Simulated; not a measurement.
# Tm3Ir9, r2SCAN: a self-consistent calculation at fixed positions

Program: an electronic-structure code (development build), plane waves with its own PAW datasets. The cell is a known structure type with other elements put in, then strained and with its atoms displaced. It was generated, and needn't be a real material.

## Input

Lengths are in Å, energies in eV and positions fractional. Keys for the starting density, mixing and convergence are left out.

```yaml
crystal:
  lattice:
    - [5.170788, 0.219045, 0.084433]
    - [-2.395695, 4.106153, -0.038528]
    - [-2.383752, 1.302685, 8.759658]
  atoms:
    - { symbol: Tm, position: [0.001743, 0.992347, 0.00761] }
    - { symbol: Ir, position: [0.547612, 0.383041, 0.26085] }
    - { symbol: Ir, position: [0.579321, 0.930817, 0.24824] }
    - { symbol: Ir, position: [0.093091, 0.417719, 0.240137] }
    - { symbol: Ir, position: [0.423412, 0.578583, 0.754709] }
    - { symbol: Ir, position: [0.903854, 0.576077, 0.7492] }
    - { symbol: Ir, position: [0.426143, 0.096225, 0.728718] }
    - { symbol: Tm, position: [0.145533, 0.833639, 0.435334] }
    - { symbol: Tm, position: [0.84843, 0.157699, 0.578308] }
    - { symbol: Ir, position: [0.311798, 0.707101, 0.988295] }
    - { symbol: Ir, position: [0.650716, 0.335265, 0.002629] }
    - { symbol: Ir, position: [0.506266, 0.500106, 0.496477] }
kpoints:
  mp_grid: { grid: [4, 4, 2], shift: [0.0, 0.0, 0.5] }
magnetization:
  spin_polarized: false
scf:
  occupations: { method: gaussian, width: 0.2148 }
  lower_state_search: standard
hamiltonian:
  pseudopotentials: { kind: paw }
  xc: r2scan
basis:
  ecutwfc: 500
```

## Result

- Free energy: -146306.7571 eV per cell, -12192.2298 eV per atom (its zero depends on the PAW datasets)
- Energy extrapolated to zero smearing: -146306.3577 eV per cell
- Valence electrons: 222
- k-points at the start of the run: 16
- Spin: not polarised

Electrons near each atom are the smooth valence density's integral over a sphere (radii in Å: Tm 1.40, Ir 1.40). The spheres may overlap, only waves up to 11 Å⁻¹ are summed, and the values aren't ionic charges.

| Atom | Electrons |
|---|---|
| Tm 1 | 21.06 |
| Ir 2 | 16.73 |
| Ir 3 | 16.66 |
| Ir 4 | 16.44 |
| Ir 5 | 16.61 |
| Ir 6 | 16.47 |
| Ir 7 | 16.71 |
| Tm 8 | 21.12 |
| Tm 9 | 21.19 |
| Ir 10 | 16.33 |
| Ir 11 | 16.29 |
| Ir 12 | 16.50 |

Long-wave Fourier components of the smooth valence density, as its integral over the cell times exp(-iG·r), in electrons:

| h k l | d, Å | Re | Im |
|---|---|---|---|
| 0 0 1 | 8.797 | -3.26 | 1.12 |
| 1 0 0 | 4.529 | -10.4 | -2.38 |
| 0 0 2 | 4.399 | 3.46 | -4.72 |
| 1 0 -1 | 4.286 | 6.48 | -2.48 |
| 1 -1 -1 | 4.162 | -3.70 | -0.23 |
| 0 1 0 | 4.152 | -5.84 | -2.06 |
| 1 -1 0 | 4.062 | -9.41 | -6.51 |
| 0 1 1 | 4.005 | 0.74 | -0.33 |
| 1 0 1 | 3.810 | -3.18 | -1.56 |
| 0 1 -1 | 3.546 | 3.07 | 4.79 |
| 1 -1 -2 | 3.521 | -5.45 | -8.02 |
| 1 0 -2 | 3.410 | 7.83 | 2.27 |
| 1 -1 1 | 3.346 | 9.07 | -0.84 |
| 0 1 2 | 3.288 | 0.81 | 1.00 |

This state isn't known to be the ground state.
